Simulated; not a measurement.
# CuSi2Co2, HSE06: a self-consistent calculation at fixed positions

Program: an electronic-structure code (development build), plane waves with its own PAW datasets. The cell is a known structure type with other elements put in, at an estimated volume. It was generated, and needn't be a real material.

## Input

Lengths are in Å, energies in eV and positions fractional. Keys for the starting density, mixing and convergence are left out.

```yaml
crystal:
  lattice:
    - [0.0, 3.712005, 0.0]
    - [3.712005, 0.0, 0.0]
    - [1.856002, 1.856002, -4.567488]
  atoms:
    - { symbol: Cu, position: [0.0, 0.0, 0.0], spin: 1.0 }
    - { symbol: Si, position: [0.375, 0.375, 0.25], spin: 0.0 }
    - { symbol: Si, position: [0.625, 0.625, 0.75], spin: 0.0 }
    - { symbol: Co, position: [0.75, 0.25, 0.5], spin: -3.0 }
    - { symbol: Co, position: [0.25, 0.75, 0.5], spin: 3.0 }
kpoints:
  mp_grid: { grid: [5, 5, 4], shift: [0, 0, 0] }
magnetization:
  spin_polarized: true
scf:
  occupations: { method: methfessel_paxton, width: 0.0569 }
hamiltonian:
  pseudopotentials: { kind: paw }
  xc: hse06
basis:
  ecutwfc: 420
```

## Result

- Free energy: -18144.4096 eV per cell, -3628.8819 eV per atom (its zero depends on the PAW datasets)
- Energy extrapolated to zero smearing: -18144.4098 eV per cell
- Valence electrons: 61
- k-points at the start of the run: 33
- Spin: collinear
- Total spin moment of the cell: about 0.0 μB

Electrons near each atom are the smooth valence density's integral over a sphere (radii in Å: Cu 1.40, Si 1.40, Co 1.39). The spheres may overlap, only waves up to 11 Å⁻¹ are summed, and the values aren't ionic charges. The spin moments are the program's own, from other spheres that don't overlap.

| Atom | Electrons | Spin moment, μB |
|---|---|---|
| Cu 1 | 18.18 | 0.00 |
| Si 2 | 4.17 | 0.00 |
| Si 3 | 4.17 | 0.00 |
| Co 4 | 17.41 | 0.01 |
| Co 5 | 17.41 | 0.01 |

Long-wave Fourier components of the smooth valence density, as its integral over the cell times exp(-iG·r), in electrons:

| h k l | d, Å | Re | Im |
|---|---|---|---|
| 0 0 1 | 4.567 | -13.0 | 0.00 |
| 0 1 0 | 3.439 | 13.3 | 0.00 |
| 0 1 1 | 3.439 | 13.3 | 0.00 |
| 1 0 0 | 3.439 | 13.3 | 0.00 |
| 1 0 1 | 3.439 | 13.3 | 0.00 |
| 1 -1 0 | 2.625 | -8.47 | 0.00 |
| 1 1 1 | 2.625 | -8.47 | 0.00 |
| 1 0 2 | 2.354 | 13.4 | 0.00 |
| 0 1 2 | 2.354 | 13.4 | 0.00 |
| 0 1 -1 | 2.354 | 13.4 | 0.00 |
| 1 0 -1 | 2.354 | 13.4 | 0.00 |
| 0 0 2 | 2.284 | 33.3 | 0.00 |
| 1 1 2 | 2.276 | 33.8 | 0.00 |
| 1 -1 1 | 2.276 | 33.8 | 0.00 |

This state isn't known to be the ground state.
